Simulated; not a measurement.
# H8Br4N4, LDA: a self-consistent calculation at fixed positions

Program: an electronic-structure code (development build), plane waves with its own PAW datasets. The cell is a known structure type with other elements put in, at an estimated volume, with no exact symmetry. It was generated, and needn't be a real material.

## Input

Lengths are in Å, energies in eV and positions fractional. Keys for the starting density, mixing and convergence are left out.

```yaml
crystal:
  lattice:
    - [5.44634572, 0.01136999, 0.02546192]
    - [-2.71332676, 4.73780025, -0.0385553]
    - [0.04311292, -0.05049173, 9.38998522]
  atoms:
    - { symbol: H, position: [0.312141, 0.673278, 0.254589] }
    - { symbol: H, position: [0.65839, 0.310038, 0.735002] }
    - { symbol: H, position: [0.452554, 0.961781, 0.987766] }
    - { symbol: H, position: [0.504047, 0.491802, 0.501346] }
    - { symbol: H, position: [0.987139, 0.496867, 0.004881] }
    - { symbol: H, position: [0.548152, 0.032044, 0.503697] }
    - { symbol: H, position: [0.50792, 0.520298, 0.007336] }
    - { symbol: H, position: [0.989871, 0.507172, 0.495149] }
    - { symbol: Br, position: [0.991366, 0.968673, 0.019326] }
    - { symbol: Br, position: [0.969611, 0.970929, 0.489062] }
    - { symbol: "N", position: [0.348957, 0.634986, 0.0634] }
    - { symbol: "N", position: [0.618409, 0.30768, 0.564555] }
    - { symbol: "N", position: [0.337839, 0.66801, 0.429118] }
    - { symbol: "N", position: [0.642725, 0.29474, 0.924927] }
    - { symbol: Br, position: [0.359681, 0.68894, 0.742105] }
    - { symbol: Br, position: [0.66733, 0.335781, 0.248518] }
kpoints:
  mp_grid: { grid: [4, 4, 2], shift: [0.5, 0.0, 0.0] }
magnetization:
  spin_polarized: false
scf:
  occupations: { method: fermi_dirac }
  lower_state_search: "off"
hamiltonian:
  pseudopotentials: { kind: paw }
  xc: lda
basis:
  ecutwfc: 420
```

## Result

- Free energy: -12373.7891 eV per cell, -773.3618 eV per atom (its zero depends on the PAW datasets)
- Energy extrapolated to zero smearing: -12373.5338 eV per cell
- Valence electrons: 56
- k-points at the start of the run: 16
- Spin: not polarised

Electrons near each atom are the smooth valence density's integral over a sphere (radii in Å: H 0.66, Br 1.40, N 1.02). The spheres may overlap, only waves up to 11 Å⁻¹ are summed, and the values aren't ionic charges.

| Atom | Electrons |
|---|---|
| H 1 | 0.41 |
| H 2 | 0.42 |
| H 3 | 0.41 |
| H 4 | 0.44 |
| H 5 | 0.38 |
| H 6 | 0.47 |
| H 7 | 0.51 |
| H 8 | 0.39 |
| Br 9 | 5.74 |
| Br 10 | 5.74 |
| N 11 | 4.31 |
| N 12 | 4.36 |
| N 13 | 4.23 |
| N 14 | 4.20 |
| Br 15 | 5.76 |
| Br 16 | 5.75 |

Long-wave Fourier components of the smooth valence density, as its integral over the cell times exp(-iG·r), in electrons:

| h k l | d, Å | Re | Im |
|---|---|---|---|
| 0 0 1 | 9.389 | -0.45 | -1.07 |
| 0 1 0 | 4.743 | -4.33 | 1.07 |
| 1 0 0 | 4.732 | -8.26 | 0.87 |
| 1 -1 0 | 4.715 | -4.29 | -0.29 |
| 0 0 2 | 4.695 | 13.4 | -0.56 |
| 0 1 -1 | 4.252 | 0.34 | -0.90 |
| 1 -1 1 | 4.236 | -0.42 | -1.07 |
| 1 0 1 | 4.230 | 1.33 | -2.56 |
| 1 0 -1 | 4.221 | -0.43 | 1.66 |
| 0 1 1 | 4.215 | -0.86 | 0.70 |
| 1 -1 -1 | 4.191 | 0.98 | 1.40 |
| 0 1 -2 | 3.355 | 4.52 | 0.19 |
| 1 -1 2 | 3.349 | 5.54 | -1.74 |
| 1 0 2 | 3.337 | 3.66 | 0.13 |

This state isn't known to be the ground state.
